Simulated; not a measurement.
# SnUNi2, a composed functional: a self-consistent calculation at fixed positions

Program: an electronic-structure code (development build), plane waves with its own PAW datasets. The cell matches entry 1539137 of the Crystallography Open Database, at 1.028 times its volume per atom.

## Input

Lengths are in Å, energies in eV and positions fractional. Keys for the starting density, mixing and convergence are left out.

```yaml
crystal:
  lattice:
    - [0.0, 3.27190991, 3.27190991]
    - [3.27190991, 0.0, 3.27190991]
    - [3.27190991, 3.27190991, 0.0]
  atoms:
    - { symbol: Sn, position: [0.0, 0.0, 0.0] }
    - { symbol: U, position: [0.5, 0.5, 0.5] }
    - { symbol: Ni, position: [0.25, 0.25, 0.25] }
    - { symbol: Ni, position: [0.75, 0.75, 0.75] }
kpoints:
  mp_grid: { grid: [3, 3, 3], shift: [0, 0, 0] }
magnetization:
  spin_polarized: false
scf:
  occupations: { method: fermi_dirac }
hamiltonian:
  pseudopotentials: { kind: paw }
  xc: { exchange: pbe, correlation: pbe, exx: { coeff: 0.397 } }
basis:
  ecutwfc: 420
```

## Result

The hybrid ran on the mesh above. Its free energy and density were then corrected to a 5×5×5 mesh, by adding the change that a PBE run showed between the two meshes.

- Free energy: -31787.9623 eV per cell, -7946.9906 eV per atom (its zero depends on the PAW datasets)
- Valence electrons: 64
- k-points at the start of the run: 4
- Spin: not polarised

Electrons near each atom are the smooth valence density's integral over a sphere (radii in Å: Sn 1.40, U 1.40, Ni 1.38). The spheres may overlap, only waves up to 11 Å⁻¹ are summed, and the values aren't ionic charges.

| Atom | Electrons |
|---|---|
| Sn 1 | 12.42 |
| U 2 | 10.80 |
| Ni 3 | 17.74 |
| Ni 4 | 17.74 |

Long-wave Fourier components of the smooth valence density, as the integral over the cell of the density times exp(-iG·r), in electrons:

| h k l | d, Å | Re | Im |
|---|---|---|---|
| 0 1 0 | 3.778 | 2.32 | 0.00 |
| 1 0 0 | 3.778 | 2.32 | 0.00 |
| 1 1 1 | 3.778 | 2.32 | 0.00 |
| 0 0 1 | 3.778 | 2.32 | 0.00 |
| 0 1 1 | 3.272 | -13.7 | 0.00 |
| 1 0 1 | 3.272 | -13.7 | 0.00 |
| 1 1 0 | 3.272 | -13.7 | 0.00 |
| 1 1 2 | 2.314 | 32.9 | 0.00 |
| 1 2 1 | 2.314 | 32.9 | 0.00 |
| 1 -1 0 | 2.314 | 32.9 | 0.00 |
| 2 1 1 | 2.314 | 32.9 | 0.00 |
| 0 1 -1 | 2.314 | 32.9 | 0.00 |
| 1 0 -1 | 2.314 | 32.9 | 0.00 |
| 0 2 1 | 1.973 | 3.27 | 0.00 |

This state isn't known to be the ground state. Spin polarisation was switched off, and a magnetic state may lie much lower.
